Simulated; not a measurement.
# Os4Na2, r2SCAN: a self-consistent calculation at fixed positions

Program: an electronic-structure code (development build), plane waves with its own PAW datasets. The cell is a known structure type with other elements put in, then strained and with its atoms displaced. It was generated, and needn't be a real material.

## Input

Lengths are in Å, energies in eV and positions fractional. Keys for the starting density, mixing and convergence are left out.

```yaml
crystal:
  lattice:
    - [0.002655, 3.565291, 3.928255]
    - [3.501582, 0.140786, 3.790123]
    - [3.636479, 3.562056, 0.00589]
  atoms:
    - { symbol: Os, position: [0.496239, 0.459558, 0.565968] }
    - { symbol: Os, position: [0.924672, 0.52202, 0.518096] }
    - { symbol: Os, position: [0.551938, 0.489646, 0.988403] }
    - { symbol: Os, position: [0.490408, 0.00711, 0.471456] }
    - { symbol: Na, position: [0.083952, 0.093352, 0.172527] }
    - { symbol: Na, position: [0.858634, 0.832118, 0.919953] }
kpoints:
  mp_grid: { grid: [4, 5, 4], shift: [0.5, 0.0, 0.0] }
magnetization:
  spin_polarized: false
scf:
  occupations: { method: fermi_dirac }
  lower_state_search: "off"
hamiltonian:
  pseudopotentials: { kind: paw }
  xc: r2scan
basis:
  ecutwfc: 500
```

## Result

- Free energy: -48560.8122 eV per cell, -8093.4687 eV per atom (its zero depends on the PAW datasets)
- Energy extrapolated to zero smearing: -48560.7266 eV per cell
- Valence electrons: 82
- k-points at the start of the run: 40
- Spin: not polarised

Electrons near each atom are the smooth valence density's integral over a sphere (radii in Å: Os 1.40, Na 1.40). The spheres may overlap, only waves up to 11 Å⁻¹ are summed, and the values aren't ionic charges.

| Atom | Electrons |
|---|---|
| Os 1 | 15.21 |
| Os 2 | 15.54 |
| Os 3 | 15.35 |
| Os 4 | 15.33 |
| Na 5 | 8.65 |
| Na 6 | 8.68 |

Long-wave Fourier components of the smooth valence density, as its integral over the cell times exp(-iG·r), in electrons:

| h k l | d, Å | Re | Im |
|---|---|---|---|
| 1 1 1 | 4.252 | 12.9 | 3.04 |
| 0 0 1 | 4.240 | -12.3 | 1.87 |
| 1 0 0 | 4.232 | -13.1 | 10.3 |
| 0 1 0 | 4.032 | -12.6 | -0.21 |
| 1 1 0 | 3.852 | 0.47 | -3.46 |
| 0 1 1 | 3.564 | -0.91 | -7.26 |
| 1 0 1 | 3.489 | 0.92 | -2.71 |
| 1 0 -1 | 2.665 | 12.4 | 6.65 |
| 2 1 1 | 2.639 | -12.6 | 2.31 |
| 1 2 1 | 2.569 | -11.6 | -2.17 |
| 1 1 2 | 2.545 | -12.6 | -6.16 |
| 0 1 -1 | 2.536 | 9.23 | 12.3 |
| 1 -1 0 | 2.445 | 12.5 | -9.86 |
| 2 1 0 | 2.325 | -15.7 | -6.79 |

This state isn't known to be the ground state.
